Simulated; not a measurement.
# Mg4, PBE: a self-consistent calculation at fixed positions

Program: an electronic-structure code (development build), plane waves with its own PAW datasets. The cell is strained, with displaced atoms. It was generated, and needn't be a real material.

## Input

Lengths are in Å, energies in eV and positions fractional. Keys for the starting density, mixing and convergence are left out.

```yaml
crystal:
  lattice:
    - [4.693966, 2.816778, -0.009977]
    - [-1.632823, 2.934847, -0.012262]
    - [0.001855, -0.021919, 5.286811]
  atoms:
    - { symbol: Mg, position: [0.222821, 0.49424, 0.209432] }
    - { symbol: Mg, position: [0.684378, 0.003963, 0.174459] }
    - { symbol: Mg, position: [0.328446, 0.985633, 0.799938] }
    - { symbol: Mg, position: [0.866497, 0.541004, 0.703977] }
kpoints:
  mp_grid: { grid: [4, 5, 4], shift: [0.5, 0.0, 0.0] }
magnetization:
  spin_polarized: false
scf:
  occupations: { method: fermi_dirac }
  lower_state_search: "off"
hamiltonian:
  pseudopotentials: { kind: paw }
  xc: pbe
basis:
  ecutwfc: 420
```

## Result

- Free energy: -7694.7244 eV per cell, -1923.6811 eV per atom (its zero depends on the PAW datasets)
- Energy extrapolated to zero smearing: -7694.6979 eV per cell
- Valence electrons: 40
- k-points at the start of the run: 40
- Spin: not polarised

Electrons near each atom are the smooth valence density's integral over a sphere (radii in Å: Mg 1.40). The spheres may overlap, only waves up to 11 Å⁻¹ are summed, and the values aren't ionic charges.

| Atom | Electrons |
|---|---|
| Mg 1 | 8.89 |
| Mg 2 | 8.86 |
| Mg 3 | 8.92 |
| Mg 4 | 8.82 |

Long-wave Fourier components of the smooth valence density, as its integral over the cell times exp(-iG·r), in electrons:

| h k l | d, Å | Re | Im |
|---|---|---|---|
| 1 0 0 | 5.471 | -0.33 | -1.83 |
| 0 0 1 | 5.287 | 6.40 | 0.46 |
| 1 0 -1 | 3.808 | -3.64 | -5.48 |
| 1 0 1 | 3.795 | -3.86 | 0.53 |
| 0 1 0 | 3.357 | 0.23 | 2.11 |
| 1 1 0 | 2.904 | -12.6 | 3.04 |
| 0 1 -1 | 2.843 | 8.11 | -1.11 |
| 0 1 1 | 2.824 | 2.77 | 0.22 |
| 1 -1 0 | 2.820 | -10.7 | 1.18 |
| 2 0 0 | 2.736 | -15.4 | 5.13 |
| 0 0 2 | 2.643 | -20.6 | -8.39 |
| 1 1 -1 | 2.554 | -21.4 | 7.72 |
| 1 1 1 | 2.536 | 19.9 | -0.62 |
| 1 -1 1 | 2.493 | 20.2 | 1.32 |

This state isn't known to be the ground state.
